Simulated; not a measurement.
# O3Cr, PBE: a self-consistent calculation at fixed positions

Program: an electronic-structure code (development build), plane waves with its own PAW datasets. The cell is a crystal's, with a point defect. It was generated, and needn't be a real material.

## Input

Lengths are in Å, energies in eV and positions fractional. Keys for the starting density, mixing and convergence are left out.

```yaml
crystal:
  lattice:
    - [3.918474, 0.010709, -0.014548]
    - [0.010709, 3.928949, 0.000887]
    - [-0.014548, 0.000887, 3.90869]
  atoms:
    - { symbol: O, position: [0.525994, 0.510289, 0.946312] }
    - { symbol: O, position: [0.006496, 0.52682, 0.506121] }
    - { symbol: O, position: [0.480175, 0.014284, 0.505799] }
    - { symbol: Cr, position: [0.533951, 0.488146, 0.520383] }
kpoints:
  mp_grid: { grid: [5, 5, 5], shift: [0.0, 0.5, 0.5] }
magnetization:
  spin_polarized: true
scf:
  occupations: { method: fermi_dirac }
hamiltonian:
  pseudopotentials: { kind: paw }
  xc: pbe
basis:
  ecutwfc: 420
```

## Result

- Free energy: -5076.9138 eV per cell, -1269.2284 eV per atom (its zero depends on the PAW datasets)
- Energy extrapolated to zero smearing: -5076.8895 eV per cell
- Valence electrons: 32
- k-points at the start of the run: 63
- Spin: collinear, with every site's spin moment under 0.01 μB

Electrons near each atom are the smooth valence density's integral over a sphere (radii in Å: O 0.95, Cr 1.40). The spheres may overlap, only waves up to 11 Å⁻¹ are summed, and the values aren't ionic charges.

| Atom | Electrons |
|---|---|
| O 1 | 5.56 |
| O 2 | 5.48 |
| O 3 | 5.47 |
| Cr 4 | 14.55 |

Long-wave Fourier components of the smooth valence density, as its integral over the cell times exp(-iG·r), in electrons:

| h k l | d, Å | Re | Im |
|---|---|---|---|
| 0 1 0 | 3.929 | -15.4 | -0.11 |
| 1 0 0 | 3.918 | -15.1 | 2.24 |
| 0 0 1 | 3.909 | -15.7 | 3.44 |
| 1 1 0 | 2.782 | 4.35 | -1.41 |
| 1 0 -1 | 2.778 | 4.94 | 1.97 |
| 0 1 1 | 2.772 | 4.58 | -1.95 |
| 0 1 -1 | 2.770 | 4.64 | 3.17 |
| 1 -1 0 | 2.767 | 4.20 | -4.35 |
| 1 0 1 | 2.757 | 4.05 | -3.05 |
| 1 1 -1 | 2.272 | 2.34 | -2.19 |
| 1 -1 -1 | 2.264 | 2.56 | 1.11 |
| 1 1 1 | 2.261 | 3.07 | 1.56 |
| 1 -1 1 | 2.252 | 3.39 | 4.82 |
| 0 2 0 | 1.964 | 14.8 | -0.91 |

This state isn't known to be the ground state.
